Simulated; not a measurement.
# Ca2Cu2C8, a composed functional: a self-consistent calculation at fixed positions

Program: an electronic-structure code (development build), plane waves with its own PAW datasets. The cell is a known structure type with other elements put in, at an estimated volume. It was generated, and needn't be a real material.

## Input

Lengths are in Å, energies in eV and positions fractional. Keys for the starting density, mixing and convergence are left out.

```yaml
crystal:
  lattice:
    - [0.0, 5.03622, 0.0]
    - [5.03622, 0.0, 0.0]
    - [2.51811, 2.51811, -4.832973]
  atoms:
    - { symbol: Ca, position: [0.25, 0.25, 0.5] }
    - { symbol: Ca, position: [0.75, 0.75, 0.5] }
    - { symbol: Cu, position: [0.5, 0.0, 0.0] }
    - { symbol: Cu, position: [0.0, 0.5, 0.0] }
    - { symbol: C, position: [0.8038, 0.3038, 0.7438] }
    - { symbol: C, position: [0.3038, 0.4524, 0.7438] }
    - { symbol: C, position: [0.4524, 0.9524, 0.7438] }
    - { symbol: C, position: [0.9524, 0.8038, 0.7438] }
    - { symbol: C, position: [0.6962, 0.5476, 0.2562] }
    - { symbol: C, position: [0.1962, 0.6962, 0.2562] }
    - { symbol: C, position: [0.0476, 0.1962, 0.2562] }
    - { symbol: C, position: [0.5476, 0.0476, 0.2562] }
kpoints:
  mp_grid: { grid: [4, 4, 4], shift: [0.0, 0.0, 0.0] }
magnetization:
  spin_polarized: false
scf:
  occupations: { method: tetrahedron }
  lower_state_search: "off"
hamiltonian:
  pseudopotentials: { kind: paw }
  xc: { exchange: { pbe: 0.42, rpw86: 0.58 }, correlation: pbesol }
basis:
  ecutwfc: 420
```

## Result

- Free energy: -18948.3432 eV per cell, -1579.0286 eV per atom (its zero depends on the PAW datasets)
- Valence electrons: 90
- k-points at the start of the run: 13
- Spin: not polarised

Electrons near each atom are the smooth valence density's integral over a sphere (radii in Å: Ca 1.40, Cu 1.40, C 1.06). The spheres may overlap, only waves up to 11 Å⁻¹ are summed, and the values aren't ionic charges.

| Atom | Electrons |
|---|---|
| Ca 1 | 9.67 |
| Ca 2 | 9.67 |
| Cu 3 | 20.45 |
| Cu 4 | 20.45 |
| C 5 | 3.59 |
| C 6 | 3.59 |
| C 7 | 3.59 |
| C 8 | 3.59 |
| C 9 | 3.59 |
| C 10 | 3.59 |
| C 11 | 3.59 |
| C 12 | 3.59 |

Long-wave Fourier components of the smooth valence density, as its integral over the cell times exp(-iG·r), in electrons:

| h k l | d, Å | Re | Im |
|---|---|---|---|
| 0 0 1 | 4.833 | 16.9 | 0.00 |
| 1 1 1 | 3.561 | -22.0 | 0.00 |
| 1 -1 0 | 3.561 | -22.0 | 0.00 |
| 1 1 0 | 2.867 | -39.3 | 0.00 |
| 1 1 2 | 2.867 | -39.3 | 0.00 |
| 1 -1 1 | 2.867 | -39.3 | 0.00 |
| 1 -1 -1 | 2.867 | -39.3 | 0.00 |
| 0 2 1 | 2.518 | 27.4 | 0.00 |
| 2 0 1 | 2.518 | 27.4 | 0.00 |
| 0 0 2 | 2.417 | 21.6 | 0.00 |
| 0 2 0 | 2.233 | 16.7 | 0.00 |
| 0 2 2 | 2.233 | 16.7 | 0.00 |
| 2 0 0 | 2.233 | 16.7 | 0.00 |
| 2 0 2 | 2.233 | 16.7 | 0.00 |

This state isn't known to be the ground state.
